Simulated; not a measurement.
# Sr2Cd4, LDA: a self-consistent calculation at fixed positions

Program: an electronic-structure code (development build), plane waves with its own PAW datasets. The cell is a known structure type with other elements put in, at an estimated volume. It was generated, and needn't be a real material.

## Input

Lengths are in Å, energies in eV and positions fractional. Keys for the starting density, mixing and convergence are left out.

```yaml
crystal:
  lattice:
    - [-2.617085, 4.268712, 4.282402]
    - [5.234169, 0.0, 0.0]
    - [2.617085, 4.268712, -4.282402]
  atoms:
    - { symbol: Sr, position: [0.302, 0.052, 0.198] }
    - { symbol: Sr, position: [0.698, 0.948, 0.802] }
    - { symbol: Cd, position: [0.274, 0.335, 0.604] }
    - { symbol: Cd, position: [0.896, 0.335, 0.226] }
    - { symbol: Cd, position: [0.726, 0.665, 0.396] }
    - { symbol: Cd, position: [0.104, 0.665, 0.774] }
kpoints:
  mp_grid: { grid: [3, 4, 3], shift: [0.0, 0.5, 0.0] }
magnetization:
  spin_polarized: false
scf:
  occupations: { method: fermi_dirac }
  lower_state_search: "off"
hamiltonian:
  pseudopotentials: { kind: paw }
  xc: lda
basis:
  ecutwfc: 420
```

## Result

- Free energy: -39361.9264 eV per cell, -6560.3211 eV per atom (its zero depends on the PAW datasets)
- Energy extrapolated to zero smearing: -39361.8629 eV per cell
- Valence electrons: 100
- k-points at the start of the run: 12
- Spin: not polarised

Electrons near each atom are the smooth valence density's integral over a sphere (radii in Å: Sr 1.40, Cd 1.40). The spheres may overlap, only waves up to 11 Å⁻¹ are summed, and the values aren't ionic charges.

| Atom | Electrons |
|---|---|
| Sr 1 | 7.96 |
| Sr 2 | 7.96 |
| Cd 3 | 18.72 |
| Cd 4 | 18.72 |
| Cd 5 | 18.72 |
| Cd 6 | 18.72 |

Long-wave Fourier components of the smooth valence density, as its integral over the cell times exp(-iG·r), in electrons:

| h k l | d, Å | Re | Im |
|---|---|---|---|
| 0 0 1 | 6.046 | -18.1 | 0.00 |
| 1 0 0 | 6.046 | 18.1 | 0.00 |
| 0 1 0 | 4.466 | -21.1 | 0.00 |
| 1 -1 -1 | 4.466 | -21.1 | 0.00 |
| 1 0 -1 | 4.282 | -21.1 | 0.00 |
| 1 0 1 | 4.269 | 34.0 | 0.00 |
| 0 1 -1 | 3.090 | 23.7 | 0.00 |
| 1 1 0 | 3.090 | -23.7 | 0.00 |
| 1 -1 -2 | 3.090 | 23.7 | 0.00 |
| 2 -1 -1 | 3.090 | -23.7 | 0.00 |
| 0 1 2 | 3.086 | -29.0 | 0.00 |
| 1 1 1 | 3.086 | -29.0 | 0.00 |
| 1 -1 1 | 3.086 | -29.0 | 0.00 |
| 2 -1 0 | 3.086 | -29.0 | 0.00 |

This state isn't known to be the ground state.
